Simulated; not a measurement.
# Re2, PBEsol: a self-consistent calculation at fixed positions

Program: an electronic-structure code (development build), plane waves with its own PAW datasets. The cell is a crystal's, with a point defect. It was generated, and needn't be a real material.

## Input

Lengths are in Å, energies in eV and positions fractional. Keys for the starting density, mixing and convergence are left out.

```yaml
crystal:
  lattice:
    - [-0.00603, 3.066049, 3.013686]
    - [2.932964, 0.016761, 2.990895]
    - [2.849377, 2.959671, 0.100348]
  atoms:
    - { symbol: Re, position: [0.189619, 0.307389, 0.247463], spin: 2, spin_axis: [1.0, 0.0, 0.0] }
    - { symbol: Re, position: [0.77938, 0.735577, 0.712016], spin: 2, spin_axis: [-0.5, 0.86602, 0.0] }
kpoints:
  mp_grid: { grid: [5, 5, 6], shift: [0.0, 0.5, 0.0] }
magnetization:
  noncollinear: true
  spin_orbit: false
scf:
  occupations: { method: fermi_dirac }
hamiltonian:
  pseudopotentials: { kind: paw }
  xc: pbesol
basis:
  ecutwfc: 420
```

## Result

- Free energy: -21468.3950 eV per cell, -10734.1975 eV per atom (its zero depends on the PAW datasets)
- Energy extrapolated to zero smearing: -21468.3492 eV per cell
- Valence electrons: 30
- k-points at the start of the run: 76
- Spin: spinor wavefunctions
- Total spin moment of the cell: about (0.0, 0.0, 0.0) μB

Electrons near each atom are the smooth valence density's integral over a sphere (radii in Å: Re 1.40). The spheres may overlap, only waves up to 11 Å⁻¹ are summed, and the values aren't ionic charges. The spin moments are the program's own, under a smooth weight round each atom that overlaps its neighbours', so an atom can show some of a neighbour's spin and they needn't add up to the total.

| Atom | Electrons | Spin moment (x, y, z), μB |
|---|---|---|
| Re 1 | 13.17 | 0.34, -0.20, 0.00 |
| Re 2 | 13.17 | -0.34, 0.20, 0.00 |

Long-wave Fourier components of the smooth valence density, as its integral over the cell times exp(-iG·r), in electrons:

| h k l | d, Å | Re | Im |
|---|---|---|---|
| 1 0 0 | 3.454 | 5.31 | 0.52 |
| 1 1 1 | 3.446 | 1.06 | 0.10 |
| 0 1 0 | 3.423 | -4.23 | 0.57 |
| 0 0 1 | 3.294 | -2.04 | -0.26 |
| 1 0 1 | 3.001 | -15.5 | -3.54 |
| 1 1 0 | 2.949 | -15.8 | 0.59 |
| 0 1 1 | 2.892 | -14.6 | 0.11 |
| 2 1 1 | 2.149 | 9.86 | 1.87 |
| 1 -1 0 | 2.116 | 8.51 | 2.01 |
| 1 2 1 | 2.094 | 9.46 | -0.43 |
| 0 1 -1 | 2.061 | 9.25 | -2.48 |
| 1 1 2 | 2.051 | 9.19 | 2.03 |
| 1 0 -1 | 2.037 | 8.67 | -0.26 |
| 2 0 1 | 1.833 | -3.22 | -1.08 |

This state isn't known to be the ground state.
